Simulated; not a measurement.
# Hg2I2Ag4S3, PBE0: a self-consistent calculation at fixed positions

Program: an electronic-structure code (development build), plane waves with its own PAW datasets. The system is an isolated atom, molecule or cluster in a periodic box.

## Input

Lengths are in Å, energies in eV and positions fractional. Keys for the starting density, mixing and convergence are left out.

```yaml
crystal:
  lattice:
    - [14.36996, 0.0, 0.0]
    - [0.0, 14.658127, 0.0]
    - [0.0, 0.0, 15.026399]
  atoms:
    - { symbol: Hg, position: [0.70348509, 0.344870385, 0.459146769] }
    - { symbol: I, position: [0.495330964, 0.290685666, 0.556425296] }
    - { symbol: Ag, position: [0.467952273, 0.680811455, 0.691718672] }
    - { symbol: S, position: [0.490756394, 0.519957405, 0.716438556] }
    - { symbol: Hg, position: [0.626044331, 0.453625762, 0.649728492] }
    - { symbol: Ag, position: [0.660659334, 0.709314334, 0.457013336] }
    - { symbol: Ag, position: [0.587767492, 0.478539664, 0.283561444] }
    - { symbol: Ag, position: [0.376426395, 0.601314781, 0.428519863] }
    - { symbol: I, position: [0.566838249, 0.544172213, 0.459275997] }
    - { symbol: S, position: [0.29651491, 0.452649819, 0.433462841] }
    - { symbol: S, position: [0.611440332, 0.310100009, 0.306759855] }
kpoints:
  mp_grid: { grid: [1, 1, 1], shift: [0, 0, 0] }
magnetization:
  spin_polarized: false
scf:
  occupations: { method: gaussian, width: 0.0306 }
hamiltonian:
  pseudopotentials: { kind: paw }
  xc: pbe0
basis:
  ecutwfc: 420
```

## Result

- Free energy: -75731.5233 eV per cell, -6884.6839 eV per atom (its zero depends on the PAW datasets)
- Valence electrons: 168
- k-points at the start of the run: 1
- Spin: not polarised

Electrons near each atom are the smooth valence density's integral over a sphere (radii in Å: Hg 1.40, I 1.40, Ag 1.40, S 1.32). The spheres may overlap, only waves up to 11 Å⁻¹ are summed, and the values aren't ionic charges.

| Atom | Electrons |
|---|---|
| Hg 1 | 18.39 |
| I 2 | 14.98 |
| Ag 3 | 17.88 |
| S 4 | 5.19 |
| Hg 5 | 18.47 |
| Ag 6 | 17.79 |
| Ag 7 | 17.90 |
| Ag 8 | 17.91 |
| I 9 | 15.03 |
| S 10 | 4.94 |
| S 11 | 5.03 |

Long-wave Fourier components of the smooth valence density, as its integral over the cell times exp(-iG·r), in electrons:

| h k l | d, Å | Re | Im |
|---|---|---|---|
| 0 0 1 | 15.026 | -116 | -3.64 |
| 0 1 0 | 14.658 | -109 | 2.77 |
| 1 0 0 | 14.370 | -120 | 45.0 |
| 0 1 1 | 10.493 | 63.3 | 7.55 |
| 0 1 -1 | 10.493 | 79.2 | -6.65 |
| 1 0 1 | 10.385 | 85.9 | -37.0 |
| 1 0 -1 | 10.385 | 69.2 | -26.1 |
| 1 1 0 | 10.261 | 94.7 | -33.5 |
| 1 -1 0 | 10.261 | 62.9 | -19.7 |
| 1 1 1 | 8.474 | -49.2 | 13.9 |
| 1 1 -1 | 8.474 | -63.1 | 19.6 |
| 1 -1 1 | 8.474 | -47.6 | 11.0 |
| 1 -1 -1 | 8.474 | -31.7 | 14.5 |
| 0 0 2 | 7.513 | 27.0 | 12.6 |

This state isn't known to be the ground state.
